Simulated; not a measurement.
# MgAl7As8, r2SCAN: a self-consistent calculation at fixed positions

Program: an electronic-structure code (development build), plane waves with its own PAW datasets. The cell is a crystal's, with a point defect. It was generated, and needn't be a real material.

## Input

Lengths are in Å, energies in eV and positions fractional. Keys for the starting density, mixing and convergence are left out.

```yaml
crystal:
  lattice:
    - [0.0, 5.61019484, 5.61019484]
    - [5.61019484, 0.0, 5.61019484]
    - [5.61019484, 5.61019484, 0.0]
  atoms:
    - { symbol: Mg, position: [0.0, 0.0, 0.0] }
    - { symbol: Al, position: [0.0, 0.0, 0.5] }
    - { symbol: Al, position: [0.0, 0.5, 0.0] }
    - { symbol: Al, position: [0.0, 0.5, 0.5] }
    - { symbol: Al, position: [0.5, 0.0, 0.0] }
    - { symbol: Al, position: [0.5, 0.0, 0.5] }
    - { symbol: Al, position: [0.5, 0.5, 0.0] }
    - { symbol: Al, position: [0.5, 0.5, 0.5] }
    - { symbol: As, position: [0.129880917, 0.129880917, 0.129880917], spin: 0.25 }
    - { symbol: As, position: [0.129880917, 0.129880917, 0.61035725], spin: 0.25 }
    - { symbol: As, position: [0.129880917, 0.61035725, 0.129880917], spin: 0.25 }
    - { symbol: As, position: [0.125, 0.625, 0.625] }
    - { symbol: As, position: [0.61035725, 0.129880917, 0.129880917], spin: 0.25 }
    - { symbol: As, position: [0.625, 0.125, 0.625] }
    - { symbol: As, position: [0.625, 0.625, 0.125] }
    - { symbol: As, position: [0.625, 0.625, 0.625] }
kpoints:
  mp_grid: { grid: [3, 3, 3], shift: [0.0, 0.0, 0.0] }
magnetization:
  spin_polarized: true
scf:
  occupations: { method: fermi_dirac, width: 0.0312 }
hamiltonian:
  pseudopotentials: { kind: paw }
  xc: r2scan
basis:
  ecutwfc: 500
```

## Result

- Free energy: -44634.5524 eV per cell, -2789.6595 eV per atom (its zero depends on the PAW datasets)
- Energy extrapolated to zero smearing: -44634.5429 eV per cell
- Valence electrons: 151
- k-points at the start of the run: 4
- Spin: collinear
- Total spin moment of the cell: about 0.7 μB

Electrons near each atom are the smooth valence density's integral over a sphere (radii in Å: Mg 1.40, Al 1.40, As 1.40). The spheres may overlap, only waves up to 11 Å⁻¹ are summed, and the values aren't ionic charges. The spin moments are the program's own, from other spheres that don't overlap.

| Atom | Electrons | Spin moment, μB |
|---|---|---|
| Mg 1 | 9.17 | 0.02 |
| Al 2 | 2.28 | 0.00 |
| Al 3 | 2.28 | 0.00 |
| Al 4 | 2.28 | 0.00 |
| Al 5 | 2.28 | 0.00 |
| Al 6 | 2.28 | 0.00 |
| Al 7 | 2.28 | 0.00 |
| Al 8 | 2.24 | 0.00 |
| As 9 | 14.39 | 0.07 |
| As 10 | 14.39 | 0.07 |
| As 11 | 14.39 | 0.07 |
| As 12 | 14.40 | 0.01 |
| As 13 | 14.39 | 0.07 |
| As 14 | 14.40 | 0.01 |
| As 15 | 14.40 | 0.01 |
| As 16 | 14.40 | 0.01 |

Long-wave Fourier components of the smooth valence density, as its integral over the cell times exp(-iG·r), in electrons:

| h k l | d, Å | Re | Im |
|---|---|---|---|
| 0 1 0 | 6.478 | 5.25 | -1.86 |
| 1 0 0 | 6.478 | 5.25 | -1.86 |
| 0 0 1 | 6.478 | 5.25 | -1.86 |
| 1 1 1 | 6.478 | 5.25 | 1.86 |
| 0 1 1 | 5.610 | 3.67 | 0.00 |
| 1 0 1 | 5.610 | 3.67 | 0.00 |
| 1 1 0 | 5.610 | 3.67 | 0.00 |
| 1 -1 0 | 3.967 | 7.04 | 0.00 |
| 0 1 -1 | 3.967 | 7.04 | 0.00 |
| 1 0 -1 | 3.967 | 7.04 | 0.00 |
| 1 1 2 | 3.967 | 7.04 | 0.00 |
| 1 2 1 | 3.967 | 7.04 | 0.00 |
| 2 1 1 | 3.967 | 7.04 | 0.00 |
| 1 -1 1 | 3.383 | 6.40 | -0.64 |

This state isn't known to be the ground state.
